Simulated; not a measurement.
# O6Ir2Ca2, r2SCAN: a self-consistent calculation at fixed positions

Program: an electronic-structure code (development build), plane waves with its own PAW datasets. The cell is strained, with displaced atoms. It was generated, and needn't be a real material.

## Input

Lengths are in Å, energies in eV and positions fractional. Keys for the starting density, mixing and convergence are left out.

```yaml
crystal:
  lattice:
    - [3.153315, 0.011359, 0.000957]
    - [1.55886, -4.904463, -0.007464]
    - [-0.00222, -0.011755, -7.279611]
  atoms:
    - { symbol: O, position: [0.630611, 0.735339, 0.950188] }
    - { symbol: O, position: [0.35046, 0.288889, 0.45053] }
    - { symbol: O, position: [0.335724, 0.286177, 0.054465] }
    - { symbol: O, position: [0.676304, 0.701633, 0.564737] }
    - { symbol: O, position: [0.939324, 0.126017, 0.744501] }
    - { symbol: O, position: [0.049303, 0.88013, 0.230283] }
    - { symbol: Ir, position: [0.994788, 0.002138, 0.005595] }
    - { symbol: Ir, position: [0.002533, 0.954084, 0.49905] }
    - { symbol: Ca, position: [0.209567, 0.503882, 0.78525] }
    - { symbol: Ca, position: [0.694747, 0.523167, 0.263897] }
kpoints:
  mp_grid: { grid: [6, 4, 3], shift: [0.0, 0.0, 0.5] }
magnetization:
  spin_polarized: false
scf:
  occupations: { method: gaussian, width: 0.0109 }
  lower_state_search: "off"
hamiltonian:
  pseudopotentials: { kind: paw }
  xc: r2scan
basis:
  ecutwfc: 500
```

## Result

- Free energy: -30953.1506 eV per cell, -3095.3151 eV per atom (its zero depends on the PAW datasets)
- Energy extrapolated to zero smearing: -30953.1505 eV per cell
- Valence electrons: 90
- k-points at the start of the run: 38
- Spin: not polarised

Electrons near each atom are the smooth valence density's integral over a sphere (radii in Å: O 0.95, Ir 1.40, Ca 1.40). The spheres may overlap, only waves up to 11 Å⁻¹ are summed, and the values aren't ionic charges.

| Atom | Electrons |
|---|---|
| O 1 | 5.73 |
| O 2 | 5.60 |
| O 3 | 5.70 |
| O 4 | 5.71 |
| O 5 | 5.74 |
| O 6 | 5.95 |
| Ir 7 | 16.69 |
| Ir 8 | 16.15 |
| Ca 9 | 8.74 |
| Ca 10 | 8.67 |

Long-wave Fourier components of the smooth valence density, as its integral over the cell times exp(-iG·r), in electrons:

| h k l | d, Å | Re | Im |
|---|---|---|---|
| 0 0 1 | 7.280 | 1.73 | -0.37 |
| 0 1 0 | 4.910 | 14.2 | 4.72 |
| 0 1 1 | 4.077 | 2.17 | -3.19 |
| 0 1 -1 | 4.064 | -0.24 | -2.18 |
| 0 0 2 | 3.640 | 16.2 | 0.81 |
| 1 0 0 | 3.009 | 17.4 | 0.05 |
| 1 1 0 | 2.996 | 14.8 | 3.08 |
| 0 1 2 | 2.929 | 20.5 | -2.56 |
| 0 1 -2 | 2.920 | 19.4 | 5.65 |
| 1 0 -1 | 2.782 | -2.20 | -4.53 |
| 1 0 1 | 2.779 | 2.44 | 0.50 |
| 1 1 1 | 2.771 | -2.37 | -3.80 |
| 1 1 -1 | 2.770 | 2.60 | 1.68 |
| 0 2 0 | 2.455 | 9.84 | 3.14 |

This state isn't known to be the ground state.
